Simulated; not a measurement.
# Ag, r2SCAN: a self-consistent calculation at fixed positions

Program: an electronic-structure code (development build), plane waves with its own PAW datasets. The cell matches entry 9013046 of the Crystallography Open Database, at 1.008 times its volume per atom.

## Input

Lengths are in Å, energies in eV and positions fractional. Keys for the starting density, mixing and convergence are left out.

```yaml
crystal:
  lattice:
    - [0.0, 2.05987607, 2.05987607]
    - [2.05987607, 0.0, 2.05987607]
    - [2.05987607, 2.05987607, 0.0]
  atoms:
    - { symbol: Ag, position: [0.0, 0.0, 0.0] }
kpoints:
  mp_grid: { grid: [7, 7, 7], shift: [0.0, 0.0, 0.0] }
magnetization:
  spin_polarized: false
scf:
  occupations: { method: fermi_dirac, width: 0.113 }
  lower_state_search: "off"
hamiltonian:
  pseudopotentials: { kind: paw }
  xc: r2scan
basis:
  ecutwfc: 500
```

## Result

- Free energy: -7603.9982 eV per cell, -7603.9982 eV per atom (its zero depends on the PAW datasets)
- Energy extrapolated to zero smearing: -7603.9961 eV per cell
- Valence electrons: 19
- k-points at the start of the run: 20
- Spin: not polarised

Electrons near each atom are the smooth valence density's integral over a sphere (radii in Å: Ag 1.40). The spheres may overlap, only waves up to 11 Å⁻¹ are summed, and the values aren't ionic charges.

| Atom | Electrons |
|---|---|
| Ag 1 | 18.10 |

Long-wave Fourier components of the smooth valence density, as its integral over the cell times exp(-iG·r), in electrons:

| h k l | d, Å | Re | Im |
|---|---|---|---|
| 0 0 1 | 2.378 | 10.3 | 0.00 |
| 0 1 0 | 2.378 | 10.3 | 0.00 |
| 1 0 0 | 2.378 | 10.3 | 0.00 |
| 1 1 1 | 2.378 | 10.3 | 0.00 |
| 0 1 1 | 2.060 | 8.71 | 0.00 |
| 1 0 1 | 2.060 | 8.71 | 0.00 |
| 1 1 0 | 2.060 | 8.71 | 0.00 |
| 0 1 -1 | 1.457 | 4.72 | 0.00 |
| 1 0 -1 | 1.457 | 4.72 | 0.00 |
| 1 1 2 | 1.457 | 4.72 | 0.00 |
| 1 2 1 | 1.457 | 4.72 | 0.00 |
| 1 -1 0 | 1.457 | 4.72 | 0.00 |
| 2 1 1 | 1.457 | 4.72 | 0.00 |
| 0 1 2 | 1.242 | 3.02 | 0.00 |

This state isn't known to be the ground state.
